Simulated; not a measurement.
# Se4Ni6As4, r2SCAN: a self-consistent calculation at fixed positions

Program: an electronic-structure code (development build), plane waves with its own PAW datasets. The cell is a known structure type with other elements put in, then strained and with its atoms displaced. It was generated, and needn't be a real material.

## Input

Lengths are in Å, energies in eV and positions fractional. Keys for the starting density, mixing and convergence are left out.

```yaml
crystal:
  lattice:
    - [5.422507, 3.907585, 0.008373]
    - [5.459164, -3.957833, 0.013858]
    - [-0.054486, -3.928474, -5.711814]
  atoms:
    - { symbol: Se, position: [0.451743, 0.767352, 0.165739] }
    - { symbol: Se, position: [0.059101, 0.715335, 0.79091] }
    - { symbol: Se, position: [0.509654, 0.238658, 0.790817] }
    - { symbol: Se, position: [0.938112, 0.292524, 0.200334] }
    - { symbol: Ni, position: [0.021751, 0.996808, 0.500477] }
    - { symbol: Ni, position: [0.552781, 0.468989, 0.504089] }
    - { symbol: As, position: [0.455242, 0.243864, 0.244903] }
    - { symbol: As, position: [0.467704, 0.812815, 0.689196] }
    - { symbol: Ni, position: [0.246042, 0.013193, 0.257267] }
    - { symbol: Ni, position: [0.80132, 0.947256, 0.838697] }
    - { symbol: As, position: [0.015875, 0.239376, 0.742761] }
    - { symbol: As, position: [0.034935, 0.732779, 0.269162] }
    - { symbol: Ni, position: [0.764033, 0.734472, 0.515186] }
    - { symbol: Ni, position: [0.199908, 0.282109, 0.46725] }
kpoints:
  mp_grid: { grid: [3, 3, 3], shift: [0.0, 0.5, 0.5] }
magnetization:
  spin_polarized: false
scf:
  occupations: { method: gaussian, width: 0.0737 }
  lower_state_search: "off"
hamiltonian:
  pseudopotentials: { kind: paw }
  xc: r2scan
basis:
  ecutwfc: 500
```

## Result

- Free energy: -76442.0872 eV per cell, -5460.1491 eV per atom (its zero depends on the PAW datasets)
- Energy extrapolated to zero smearing: -76442.0804 eV per cell
- Valence electrons: 232
- k-points at the start of the run: 14
- Spin: not polarised

Electrons near each atom are the smooth valence density's integral over a sphere (radii in Å: Se 1.40, Ni 1.38, As 1.40). The spheres may overlap, only waves up to 11 Å⁻¹ are summed, and the values aren't ionic charges.

| Atom | Electrons |
|---|---|
| Se 1 | 15.22 |
| Se 2 | 15.55 |
| Se 3 | 15.34 |
| Se 4 | 15.77 |
| Ni 5 | 18.22 |
| Ni 6 | 17.79 |
| As 7 | 13.73 |
| As 8 | 13.88 |
| Ni 9 | 18.25 |
| Ni 10 | 18.07 |
| As 11 | 13.78 |
| As 12 | 13.81 |
| Ni 13 | 17.71 |
| Ni 14 | 18.22 |

Long-wave Fourier components of the smooth valence density, as its integral over the cell times exp(-iG·r), in electrons:

| h k l | d, Å | Re | Im |
|---|---|---|---|
| 0 0 1 | 5.714 | -45.5 | -2.95 |
| 0 1 0 | 5.609 | 28.1 | 0.48 |
| 1 0 -1 | 5.566 | 26.4 | 2.56 |
| 0 1 1 | 5.562 | -0.14 | 5.82 |
| 1 0 0 | 5.531 | 11.9 | -10.4 |
| 1 1 0 | 5.440 | -0.42 | -6.39 |
| 1 1 -1 | 3.970 | 32.8 | 13.5 |
| 1 -1 -1 | 3.933 | -31.0 | 7.05 |
| 1 1 1 | 3.911 | -27.9 | 15.4 |
| 0 1 -1 | 3.288 | 16.6 | -0.66 |
| 1 0 -2 | 3.277 | 0.56 | 2.81 |
| 0 1 2 | 3.260 | -12.9 | 14.9 |
| 1 0 1 | 3.256 | -31.8 | 5.79 |
| 1 -1 0 | 3.242 | 38.0 | -10.2 |

This state isn't known to be the ground state.
